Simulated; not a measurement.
# Y2Ag2O4Ga, LDA with spin-orbit coupling: a self-consistent calculation at fixed positions

Program: an electronic-structure code (development build), plane waves with its own PAW datasets. The cell is a crystal's, with a point defect. It was generated, and needn't be a real material.

## Input

Lengths are in Å, energies in eV and positions fractional. Keys for the starting density, mixing and convergence are left out.

```yaml
crystal:
  lattice:
    - [3.761984, 0.038488, 0.029246]
    - [-1.847661, 3.142127, -0.055285]
    - [0.103447, -0.166075, 12.970963]
  atoms:
    - { symbol: "Y", position: [0.987872, 0.994908, 0.995549] }
    - { symbol: "Y", position: [0.991443, 0.002291, 0.497768] }
    - { symbol: Ag, position: [0.323674, 0.66746, 0.255609] }
    - { symbol: Ag, position: [0.662126, 0.332887, 0.749243] }
    - { symbol: O, position: [0.351824, 0.688463, 0.080596] }
    - { symbol: O, position: [0.650933, 0.326837, 0.585689] }
    - { symbol: O, position: [0.351586, 0.68126, 0.416251] }
    - { symbol: O, position: [0.660535, 0.324159, 0.916563] }
    - { symbol: Ga, position: [0.738915, 0.388469, 0.354633] }
kpoints:
  mp_grid: { grid: [6, 6, 2], shift: [0.5, 0.5, 0.0] }
magnetization:
  noncollinear: true
  spin_orbit: true
scf:
  occupations: { method: cold, width: 0.0715 }
hamiltonian:
  pseudopotentials: { kind: paw_fr }
  xc: lda
basis:
  ecutwfc: 420
```

## Result

- Free energy: -28345.3281 eV per cell, -3149.4809 eV per atom (its zero depends on the PAW datasets)
- Energy extrapolated to zero smearing: -28345.3260 eV per cell
- Valence electrons: 97
- k-points at the start of the run: 36
- Spin: spinor wavefunctions, with every site's spin moment under 0.01 μB

Electrons near each atom are the smooth valence density's integral over a sphere (radii in Å: Y 1.40, Ag 1.40, O 0.95, Ga 1.40). The spheres may overlap, only waves up to 11 Å⁻¹ are summed, and the values aren't ionic charges.

| Atom | Electrons |
|---|---|
| Y 1 | 8.80 |
| Y 2 | 8.98 |
| Ag 3 | 18.26 |
| Ag 4 | 17.95 |
| O 5 | 5.56 |
| O 6 | 5.57 |
| O 7 | 5.69 |
| O 8 | 5.59 |
| Ga 9 | 12.46 |

Long-wave Fourier components of the smooth valence density, as its integral over the cell times exp(-iG·r), in electrons:

| h k l | d, Å | Re | Im |
|---|---|---|---|
| 0 0 1 | 12.966 | -8.35 | -9.71 |
| 0 0 2 | 6.483 | -8.01 | 13.2 |
| 0 0 3 | 4.322 | 12.2 | -3.91 |
| 1 0 0 | 3.262 | -13.1 | 9.99 |
| 0 0 4 | 3.242 | 20.4 | -5.39 |
| 1 -1 0 | 3.203 | -17.2 | -7.75 |
| 1 0 1 | 3.164 | -22.3 | -5.55 |
| 1 0 -1 | 3.163 | 23.6 | -4.75 |
| 0 1 0 | 3.160 | -17.0 | -5.72 |
| 1 -1 1 | 3.129 | 27.3 | 9.63 |
| 1 -1 -1 | 3.090 | -20.9 | -1.16 |
| 0 1 -1 | 3.089 | -21.1 | -1.65 |
| 0 1 1 | 3.052 | 30.2 | 8.83 |
| 1 0 2 | 2.915 | 9.23 | -1.40 |

This state isn't known to be the ground state.
